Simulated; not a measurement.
# YbSe, PBE with spin-orbit coupling: a self-consistent calculation at fixed positions

Program: an electronic-structure code (development build), plane waves with its own PAW datasets. The cell matches entry 1539487 of the Crystallography Open Database, at 1.029 times its volume per atom.

## Input

Lengths are in Å, energies in eV and positions fractional. Keys for the starting density, mixing and convergence are left out.

```yaml
crystal:
  lattice:
    - [0.0, 2.99404562, 2.99404562]
    - [2.99404562, 0.0, 2.99404562]
    - [2.99404562, 2.99404562, 0.0]
  atoms:
    - { symbol: Yb, position: [0.5, 0.5, 0.5], spin: 1, spin_axis: [0.70711, 0.70711, 0.0] }
    - { symbol: Se, position: [0.0, 0.0, 0.0] }
kpoints:
  mp_grid: { grid: [5, 5, 5], shift: [0.0, 0.0, 0.0] }
magnetization:
  noncollinear: true
  spin_orbit: true
scf:
  occupations: { method: fermi_dirac, width: 0.0946 }
hamiltonian:
  pseudopotentials: { kind: paw_fr }
  xc: pbe
basis:
  ecutwfc: 420
```

## Result

- Free energy: -19284.0236 eV per cell, -9642.0118 eV per atom (its zero depends on the PAW datasets)
- Energy extrapolated to zero smearing: -19283.9915 eV per cell
- Valence electrons: 40
- k-points at the start of the run: 27
- Spin: spinor wavefunctions, with every site's spin moment under 0.01 μB

Electrons near each atom are the smooth valence density's integral over a sphere (radii in Å: Yb 1.40, Se 1.40). The spheres may overlap, only waves up to 11 Å⁻¹ are summed, and the values aren't ionic charges.

| Atom | Electrons |
|---|---|
| Yb 1 | 21.99 |
| Se 2 | 15.15 |

Long-wave Fourier components of the smooth valence density, as its integral over the cell times exp(-iG·r), in electrons:

| h k l | d, Å | Re | Im |
|---|---|---|---|
| 1 1 1 | 3.457 | -5.83 | 0.00 |
| 0 0 1 | 3.457 | -5.83 | 0.00 |
| 0 1 0 | 3.457 | -5.83 | 0.00 |
| 1 0 0 | 3.457 | -5.83 | 0.00 |
| 0 1 1 | 2.994 | 27.4 | 0.00 |
| 1 0 1 | 2.994 | 27.4 | 0.00 |
| 1 1 0 | 2.994 | 27.4 | 0.00 |
| 1 2 1 | 2.117 | 20.9 | 0.00 |
| 2 1 1 | 2.117 | 20.9 | 0.00 |
| 0 1 -1 | 2.117 | 20.9 | 0.00 |
| 1 0 -1 | 2.117 | 20.9 | 0.00 |
| 1 1 2 | 2.117 | 20.9 | 0.00 |
| 1 -1 0 | 2.117 | 20.9 | 0.00 |
| 0 1 2 | 1.806 | -3.70 | 0.00 |

This state isn't known to be the ground state.
